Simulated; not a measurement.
# Cr2Bi4, r2SCAN: a self-consistent calculation at fixed positions

Program: an electronic-structure code (development build), plane waves with its own PAW datasets. The cell is a known structure type with other elements put in, then strained and with its atoms displaced. It was generated, and needn't be a real material.

## Input

Lengths are in Å, energies in eV and positions fractional. Keys for the starting density, mixing and convergence are left out.

```yaml
crystal:
  lattice:
    - [6.46625, 0.093118, 0.041996]
    - [0.106193, 7.092854, -0.00329]
    - [0.022794, -0.001566, 3.238719]
  atoms:
    - { symbol: Cr, position: [0.028207, 0.993757, 0.969157] }
    - { symbol: Cr, position: [0.530821, 0.514906, 0.521504] }
    - { symbol: Bi, position: [0.147001, 0.366839, 0.919397] }
    - { symbol: Bi, position: [0.764165, 0.618429, 0.042127] }
    - { symbol: Bi, position: [0.687778, 0.184549, 0.433729] }
    - { symbol: Bi, position: [0.325842, 0.916219, 0.620991] }
kpoints:
  mp_grid: { grid: [3, 3, 6], shift: [0.5, 0.0, 0.5] }
magnetization:
  spin_polarized: false
scf:
  occupations: { method: fermi_dirac }
  lower_state_search: "off"
hamiltonian:
  pseudopotentials: { kind: paw }
  xc: r2scan
basis:
  ecutwfc: 500
```

## Result

- Free energy: -56402.4688 eV per cell, -9400.4115 eV per atom (its zero depends on the PAW datasets)
- Energy extrapolated to zero smearing: -56402.3215 eV per cell
- Valence electrons: 88
- k-points at the start of the run: 27
- Spin: not polarised

Electrons near each atom are the smooth valence density's integral over a sphere (radii in Å: Cr 1.40, Bi 1.40). The spheres may overlap, only waves up to 11 Å⁻¹ are summed, and the values aren't ionic charges.

| Atom | Electrons |
|---|---|
| Cr 1 | 13.38 |
| Cr 2 | 13.73 |
| Bi 3 | 12.87 |
| Bi 4 | 13.22 |
| Bi 5 | 12.94 |
| Bi 6 | 13.10 |

Long-wave Fourier components of the smooth valence density, as its integral over the cell times exp(-iG·r), in electrons:

| h k l | d, Å | Re | Im |
|---|---|---|---|
| 0 1 0 | 7.091 | -1.83 | -4.55 |
| 1 0 0 | 6.464 | -1.86 | 3.22 |
| 1 1 0 | 4.848 | 11.7 | -14.9 |
| 1 -1 0 | 4.708 | 11.4 | -7.47 |
| 0 2 0 | 3.545 | 18.7 | 0.09 |
| 0 0 1 | 3.239 | 1.54 | 7.62 |
| 2 0 0 | 3.232 | -3.44 | -13.1 |
| 1 2 0 | 3.148 | 27.3 | -1.73 |
| 1 -2 0 | 3.071 | -26.8 | -12.7 |
| 2 1 0 | 2.974 | -13.2 | 7.96 |
| 0 1 -1 | 2.947 | 2.08 | 0.25 |
| 0 1 1 | 2.944 | -1.06 | 6.07 |
| 1 0 1 | 2.911 | 40.3 | -1.65 |
| 2 -1 0 | 2.909 | 15.0 | 7.19 |

This state isn't known to be the ground state.
